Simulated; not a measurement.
# Ce2, PBE: a self-consistent calculation at fixed positions

Program: an electronic-structure code (development build), plane waves with its own PAW datasets. The cell is strained, with displaced atoms. It was generated, and needn't be a real material.

## Input

Lengths are in Å, energies in eV and positions fractional. Keys for the starting density, mixing and convergence are left out.

```yaml
crystal:
  lattice:
    - [1.56770157, 3.04173849, 0.02478447]
    - [1.60054906, -3.05865711, -0.01395703]
    - [-0.01835835, -0.03383351, -5.35709244]
  atoms:
    - { symbol: Ce, position: [0.06557079, 0.86753186, 0.76478437] }
    - { symbol: Ce, position: [0.91671204, 0.13717446, 0.23832796] }
kpoints:
  mp_grid: { grid: [6, 6, 4], shift: [0.0, 0.0, 0.0] }
magnetization:
  spin_polarized: false
scf:
  occupations: { method: methfessel_paxton, width: 0.091 }
  lower_state_search: "off"
hamiltonian:
  pseudopotentials: { kind: paw }
  xc: pbe
basis:
  ecutwfc: 420
```

## Result

- Free energy: -13151.0818 eV per cell, -6575.5409 eV per atom (its zero depends on the PAW datasets)
- Energy extrapolated to zero smearing: -13151.0820 eV per cell
- Valence electrons: 24
- k-points at the start of the run: 76
- Spin: not polarised

Electrons near each atom are the smooth valence density's integral over a sphere (radii in Å: Ce 1.40). The spheres may overlap, only waves up to 11 Å⁻¹ are summed, and the values aren't ionic charges.

| Atom | Electrons |
|---|---|
| Ce 1 | 9.67 |
| Ce 2 | 9.67 |

Long-wave Fourier components of the smooth valence density, as its integral over the cell times exp(-iG·r), in electrons:

| h k l | d, Å | Re | Im |
|---|---|---|---|
| 0 0 1 | 5.357 | 1.48 | -0.01 |
| 1 -1 0 | 3.050 | 2.42 | 0.17 |
| 0 1 0 | 2.824 | 5.43 | -0.08 |
| 1 0 0 | 2.799 | 7.14 | 0.40 |
| 0 0 2 | 2.678 | -7.11 | 0.14 |
| 1 -1 -1 | 2.665 | -6.69 | -0.54 |
| 1 -1 1 | 2.636 | 6.86 | 0.42 |
| 0 1 -1 | 2.498 | 4.95 | -0.02 |
| 0 1 1 | 2.498 | -4.21 | 0.10 |
| 1 0 -1 | 2.493 | -2.23 | -0.15 |
| 1 0 1 | 2.469 | 3.14 | 0.14 |
| 1 -1 -2 | 2.025 | -1.23 | -0.11 |
| 1 -1 2 | 2.000 | -0.25 | -0.01 |
| 1 0 -2 | 1.947 | -2.45 | -0.18 |

This state isn't known to be the ground state.
